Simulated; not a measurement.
# Si2Au2Yb2, a composed functional: a self-consistent calculation at fixed positions

Program: an electronic-structure code (development build), plane waves with its own PAW datasets. The cell is strained, with displaced atoms. It was generated, and needn't be a real material.

## Input

Lengths are in Å, energies in eV and positions fractional. Keys for the starting density, mixing and convergence are left out.

```yaml
crystal:
  lattice:
    - [-2.175153, 3.46877, 3.73523]
    - [4.335585, -0.0057, -0.003261]
    - [2.166048, 3.458188, -3.730702]
  atoms:
    - { symbol: Si, position: [0.669572, 0.342417, 0.929653] }
    - { symbol: Si, position: [0.977459, 0.375038, 0.310466] }
    - { symbol: Au, position: [0.24337, 0.031126, 0.191745] }
    - { symbol: Au, position: [0.818367, 0.996189, 0.797664] }
    - { symbol: Yb, position: [0.641604, 0.651891, 0.375908] }
    - { symbol: Yb, position: [0.190673, 0.673889, 0.788789] }
kpoints:
  mp_grid: { grid: [4, 5, 4], shift: [0.5, 0.5, 0.5] }
magnetization:
  spin_polarized: false
scf:
  occupations: { method: gaussian, width: 0.0333 }
  lower_state_search: standard
hamiltonian:
  pseudopotentials: { kind: paw }
  xc: { exchange: r2scan, correlation: pbesol }
basis:
  ecutwfc: 500
```

## Result

- Free energy: -55275.6746 eV per cell, -9212.6124 eV per atom (its zero depends on the PAW datasets)
- Energy extrapolated to zero smearing: -55275.6738 eV per cell
- Valence electrons: 94
- k-points at the start of the run: 40
- Spin: not polarised

Electrons near each atom are the smooth valence density's integral over a sphere (radii in Å: Si 1.40, Au 1.40, Yb 1.40). The spheres may overlap, only waves up to 11 Å⁻¹ are summed, and the values aren't ionic charges.

| Atom | Electrons |
|---|---|
| Si 1 | 3.79 |
| Si 2 | 3.55 |
| Au 3 | 18.07 |
| Au 4 | 18.22 |
| Yb 5 | 22.19 |
| Yb 6 | 22.18 |

Long-wave Fourier components of the smooth valence density, as its integral over the cell times exp(-iG·r), in electrons:

| h k l | d, Å | Re | Im |
|---|---|---|---|
| 1 0 0 | 5.080 | 3.18 | -1.91 |
| 0 0 1 | 5.074 | 2.12 | 4.48 |
| 1 -1 -1 | 3.751 | 9.00 | 23.7 |
| 0 1 0 | 3.746 | 5.95 | 26.3 |
| 1 0 -1 | 3.731 | 8.93 | -31.9 |
| 1 -1 0 | 3.679 | 6.98 | 1.58 |
| 0 1 1 | 3.671 | 5.26 | -7.92 |
| 1 0 1 | 3.463 | 11.7 | 3.22 |
| 2 -1 -1 | 2.623 | 17.9 | -10.3 |
| 1 -1 -2 | 2.618 | 21.4 | -10.6 |
| 0 1 -1 | 2.617 | 17.6 | -6.57 |
| 1 1 0 | 2.616 | 8.55 | -4.51 |
| 2 -1 0 | 2.548 | -29.7 | 30.3 |
| 1 -1 1 | 2.545 | -29.7 | -24.0 |

This state isn't known to be the ground state.
